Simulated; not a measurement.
# Os4Te8, r2SCAN: a self-consistent calculation at fixed positions

Program: an electronic-structure code (development build), plane waves with its own PAW datasets. The cell is a crystal's, with a point defect. It was generated, and needn't be a real material.

## Input

Lengths are in Å, energies in eV and positions fractional. Keys for the starting density, mixing and convergence are left out.

```yaml
crystal:
  lattice:
    - [6.396226, -0.179586, 0.06604]
    - [-0.179586, 6.096015, -0.181771]
    - [0.06604, -0.181771, 6.296142]
  atoms:
    - { symbol: Os, position: [0.994591, 0.000312, 0.996167] }
    - { symbol: Os, position: [0.482825, 0.000496, 0.523406] }
    - { symbol: Te, position: [0.510966, 0.501067, 0.985586] }
    - { symbol: Os, position: [0.985338, 0.507201, 0.497535] }
    - { symbol: Te, position: [0.358817, 0.390785, 0.366553] }
    - { symbol: Te, position: [0.116796, 0.635413, 0.917982] }
    - { symbol: Te, position: [0.912096, 0.116683, 0.594193] }
    - { symbol: Te, position: [0.614565, 0.869206, 0.130283] }
    - { symbol: Te, position: [0.596907, 0.619739, 0.614359] }
    - { symbol: Os, position: [0.888703, 0.385944, 0.132998] }
    - { symbol: Te, position: [0.105688, 0.884185, 0.379257] }
    - { symbol: Te, position: [0.39544, 0.118563, 0.870966] }
kpoints:
  mp_grid: { grid: [3, 3, 3], shift: [0.0, 0.0, 0.0] }
magnetization:
  spin_polarized: false
scf:
  occupations: { method: fermi_dirac }
  lower_state_search: "off"
hamiltonian:
  pseudopotentials: { kind: paw }
  xc: r2scan
basis:
  ecutwfc: 500
```

## Result

- Free energy: -101534.9812 eV per cell, -8461.2484 eV per atom (its zero depends on the PAW datasets)
- Energy extrapolated to zero smearing: -101534.9042 eV per cell
- Valence electrons: 192
- k-points at the start of the run: 14
- Spin: not polarised

Electrons near each atom are the smooth valence density's integral over a sphere (radii in Å: Os 1.40, Te 1.40). The spheres may overlap, only waves up to 11 Å⁻¹ are summed, and the values aren't ionic charges.

| Atom | Electrons |
|---|---|
| Os 1 | 15.13 |
| Os 2 | 15.23 |
| Te 3 | 14.77 |
| Os 4 | 15.22 |
| Te 5 | 14.41 |
| Te 6 | 14.54 |
| Te 7 | 14.57 |
| Te 8 | 14.48 |
| Te 9 | 14.51 |
| Os 10 | 14.99 |
| Te 11 | 14.66 |
| Te 12 | 14.63 |

Long-wave Fourier components of the smooth valence density, as its integral over the cell times exp(-iG·r), in electrons:

| h k l | d, Å | Re | Im |
|---|---|---|---|
| 1 0 0 | 6.387 | 2.51 | -2.48 |
| 0 0 1 | 6.287 | -0.81 | -3.12 |
| 0 1 0 | 6.081 | -0.02 | 3.24 |
| 1 -1 0 | 4.534 | 2.71 | -0.58 |
| 1 0 1 | 4.522 | -0.49 | -6.04 |
| 0 1 -1 | 4.503 | -3.11 | -2.25 |
| 1 0 -1 | 4.440 | -2.48 | 8.41 |
| 1 1 0 | 4.285 | 0.44 | -3.52 |
| 0 1 1 | 4.250 | -1.26 | 6.66 |
| 1 -1 1 | 3.780 | 10.2 | -1.15 |
| 1 1 -1 | 3.588 | 6.73 | 3.95 |
| 1 -1 -1 | 3.584 | 1.80 | -2.92 |
| 1 1 1 | 3.495 | 10.5 | 6.28 |
| 2 0 0 | 3.194 | 53.3 | 2.32 |

This state isn't known to be the ground state.
